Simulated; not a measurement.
# B2Ho, PBE +U: a self-consistent calculation at fixed positions

Program: an electronic-structure code (development build), plane waves with its own PAW datasets. The cell is a known structure type with other elements put in, then strained and with its atoms displaced. It was generated, and needn't be a real material.

## Input

Lengths are in Å, energies in eV and positions fractional. Keys for the starting density, mixing and convergence are left out.

```yaml
crystal:
  lattice:
    - [1.673639, 2.867199, 0.042001]
    - [-1.705148, 2.885391, -0.008723]
    - [0.054592, 0.020678, 3.581295]
  atoms:
    - { symbol: B, position: [0.331027, 0.342057, 0.510986] }
    - { symbol: B, position: [0.659076, 0.689586, 0.489669] }
    - { symbol: Ho, position: [0.984281, 0.996325, 0.993259] }
kpoints:
  mp_grid: { grid: [6, 6, 5], shift: [0.0, 0.0, 0.5] }
magnetization:
  spin_polarized: true
scf:
  occupations: { method: fermi_dirac }
hamiltonian:
  pseudopotentials: { kind: paw }
  xc: pbe
  hubbard:
    projectors: all-electron-ortho-atomic
    sites: [{ species: Ho, l: f, u_eff: 6.63 }]
basis:
  ecutwfc: 420
```

## Result

- Free energy: -11631.9494 eV per cell, -3877.3165 eV per atom (its zero depends on the PAW datasets)
- Energy extrapolated to zero smearing: -11631.9386 eV per cell
- Valence electrons: 27
- k-points at the start of the run: 92
- Spin: collinear
- Total spin moment of the cell: about 4.1 μB

Electrons near each atom are the smooth valence density's integral over a sphere (radii in Å: B 1.15, Ho 1.40). The spheres may overlap, only waves up to 11 Å⁻¹ are summed, and the values aren't ionic charges. The spin moments are the program's own, from other spheres that don't overlap.

| Atom | Electrons | Spin moment, μB |
|---|---|---|
| B 1 | 2.96 | -0.01 |
| B 2 | 2.96 | -0.01 |
| Ho 3 | 19.12 | 4.01 |

Eigenvalues of the Hubbard occupation matrices (spin up; spin down):

- Ho 3 4f: 1.00 1.00 1.00 1.00 1.00 1.00 1.00; 0.00 0.01 0.01 0.01 0.99 1.00 1.00

Long-wave Fourier components of the smooth valence density, as the integral over the cell of the density times exp(-iG·r), in electrons:

| h k l | d, Å | Re | Im |
|---|---|---|---|
| 0 0 1 | 3.580 | 11.5 | 0.65 |
| 0 1 0 | 2.927 | 11.9 | 0.44 |
| 1 0 0 | 2.898 | 11.6 | 1.25 |
| 1 1 0 | 2.876 | 11.5 | 1.69 |
| 1 0 1 | 2.289 | 11.5 | 1.52 |
| 0 1 -1 | 2.289 | 11.3 | -0.27 |
| 1 1 1 | 2.255 | 11.1 | 1.66 |
| 0 1 1 | 2.244 | 11.2 | 0.59 |
| 1 1 -1 | 2.229 | 11.2 | 0.76 |
| 1 0 -1 | 2.218 | 11.0 | 0.60 |
| 0 0 2 | 1.790 | 8.37 | 0.66 |
| 1 -1 0 | 1.689 | 7.55 | 0.59 |
| 1 2 0 | 1.675 | 7.37 | 0.98 |
| 2 1 0 | 1.659 | 7.16 | 1.53 |

This state isn't known to be the ground state. An open f shell has many self-consistent states, and a run often ends in a higher one.
